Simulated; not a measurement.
# Cl6Os2, PBE +U: a self-consistent calculation at fixed positions

Program: an electronic-structure code (development build), plane waves with its own PAW datasets. The cell is a known structure type with other elements put in, at an estimated volume. It was generated, and needn't be a real material.

## Input

Lengths are in Å, energies in eV and positions fractional. Keys for the starting density, mixing and convergence are left out.

```yaml
crystal:
  lattice:
    - [6.13095442, 0.0, 0.0]
    - [-3.06547771, 5.30956738, 0.0]
    - [0.0, 0.0, 5.65849633]
  atoms:
    - { symbol: Cl, position: [0.31, 0.0, 0.25] }
    - { symbol: Cl, position: [0.31, 0.31, 0.75] }
    - { symbol: Cl, position: [0.0, 0.31, 0.25] }
    - { symbol: Cl, position: [0.69, 0.0, 0.75] }
    - { symbol: Cl, position: [0.69, 0.69, 0.25] }
    - { symbol: Cl, position: [0.0, 0.69, 0.75] }
    - { symbol: Os, position: [0.0, 0.0, 0.0] }
    - { symbol: Os, position: [0.0, 0.0, 0.5] }
kpoints:
  mp_grid: { grid: [4, 4, 3], shift: [0.0, 0.0, 0.5] }
magnetization:
  spin_polarized: false
scf:
  occupations: { method: fermi_dirac }
hamiltonian:
  pseudopotentials: { kind: paw }
  xc: pbe
  hubbard:
    projectors: all-electron-ortho-atomic
    sites: [{ species: Os, l: d, u_eff: 2.0 }]
basis:
  ecutwfc: 420
```

## Result

- Free energy: -29245.5402 eV per cell, -3655.6925 eV per atom (its zero depends on the PAW datasets)
- Energy extrapolated to zero smearing: -29245.4726 eV per cell
- Valence electrons: 74
- k-points at the start of the run: 8
- Spin: not polarised

Electrons near each atom are the smooth valence density's integral over a sphere (radii in Å: Cl 1.28, Os 1.40). The spheres may overlap, only waves up to 11 Å⁻¹ are summed, and the values aren't ionic charges.

| Atom | Electrons |
|---|---|
| Cl 1 | 6.30 |
| Cl 2 | 6.30 |
| Cl 3 | 6.30 |
| Cl 4 | 6.30 |
| Cl 5 | 6.30 |
| Cl 6 | 6.30 |
| Os 7 | 15.01 |
| Os 8 | 15.01 |

Eigenvalues of the Hubbard occupation matrices (for one spin):

- Os 7 5d: 0.41 0.41 0.70 0.94 0.94
- Os 8 5d: 0.41 0.41 0.70 0.94 0.94

Long-wave Fourier components of the smooth valence density, as its integral over the cell times exp(-iG·r), in electrons:

| h k l | d, Å | Re | Im |
|---|---|---|---|
| 0 1 0 | 5.310 | 29.0 | 0.00 |
| 1 0 0 | 5.310 | 29.0 | 0.00 |
| 1 -1 0 | 5.310 | 29.0 | 0.00 |
| 1 1 0 | 3.066 | 8.08 | 0.00 |
| 1 -2 0 | 3.066 | 8.08 | 0.00 |
| 2 -1 0 | 3.066 | 8.08 | 0.00 |
| 0 0 2 | 2.829 | -2.18 | 0.00 |
| 1 1 1 | 2.695 | -14.8 | 0.00 |
| 1 1 -1 | 2.695 | 14.8 | 0.00 |
| 1 -2 1 | 2.695 | -14.8 | 0.00 |
| 1 -2 -1 | 2.695 | 14.8 | 0.00 |
| 2 -1 1 | 2.695 | 14.8 | 0.00 |
| 2 -1 -1 | 2.695 | -14.8 | 0.00 |
| 0 2 0 | 2.655 | 12.8 | 0.00 |

This state isn't known to be the ground state.
